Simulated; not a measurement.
# BaF3Tb, PBE: a self-consistent calculation at fixed positions

Program: an electronic-structure code (development build), plane waves with its own PAW datasets. The cell is a known structure type with other elements put in, then strained and with its atoms displaced. It was generated, and needn't be a real material.

## Input

Lengths are in Å, energies in eV and positions fractional. Keys for the starting density, mixing and convergence are left out.

```yaml
crystal:
  lattice:
    - [4.336055, -0.011109, 0.00421]
    - [-0.011109, 4.328919, 0.012432]
    - [0.00421, 0.012432, 4.320523]
  atoms:
    - { symbol: Ba, position: [0.500693, 0.498867, 0.511542] }
    - { symbol: F, position: [0.479011, 0.017191, 0.977656] }
    - { symbol: F, position: [0.035692, 0.507109, 0.977227] }
    - { symbol: F, position: [0.96746, 0.003799, 0.506939] }
    - { symbol: Tb, position: [0.98589, 0.004286, 0.988394] }
kpoints:
  mp_grid: { grid: [4, 4, 4], shift: [0.0, 0.0, 0.5] }
magnetization:
  spin_polarized: false
scf:
  occupations: { method: fermi_dirac }
  lower_state_search: "off"
hamiltonian:
  pseudopotentials: { kind: paw }
  xc: pbe
basis:
  ecutwfc: 420
```

## Result

- Free energy: -18318.7343 eV per cell, -3663.7469 eV per atom (its zero depends on the PAW datasets)
- Energy extrapolated to zero smearing: -18318.3190 eV per cell
- Valence electrons: 50
- k-points at the start of the run: 32
- Spin: not polarised

Electrons near each atom are the smooth valence density's integral over a sphere (radii in Å: Ba 1.40, F 0.96, Tb 1.40). The spheres may overlap, only waves up to 11 Å⁻¹ are summed, and the values aren't ionic charges.

| Atom | Electrons |
|---|---|
| Ba 1 | 7.46 |
| F 2 | 6.77 |
| F 3 | 6.77 |
| F 4 | 6.78 |
| Tb 5 | 17.45 |

Long-wave Fourier components of the smooth valence density, as its integral over the cell times exp(-iG·r), in electrons:

| h k l | d, Å | Re | Im |
|---|---|---|---|
| 1 0 0 | 4.336 | 14.9 | 0.40 |
| 0 1 0 | 4.329 | 15.1 | -0.98 |
| 0 0 1 | 4.321 | 15.1 | 3.52 |
| 1 -1 0 | 3.071 | 10.1 | 2.27 |
| 0 1 1 | 3.067 | 10.0 | 0.33 |
| 1 0 1 | 3.063 | 10.1 | -1.16 |
| 1 0 -1 | 3.058 | 9.77 | -2.84 |
| 1 1 0 | 3.056 | 10.1 | 3.08 |
| 0 1 -1 | 3.049 | 9.80 | -1.34 |
| 1 -1 -1 | 2.506 | -6.35 | 0.06 |
| 1 1 1 | 2.501 | -6.73 | 0.65 |
| 1 -1 1 | 2.500 | -6.53 | -0.46 |
| 1 1 -1 | 2.488 | -6.19 | 1.17 |
| 2 0 0 | 2.168 | 22.1 | 2.52 |

This state isn't known to be the ground state.
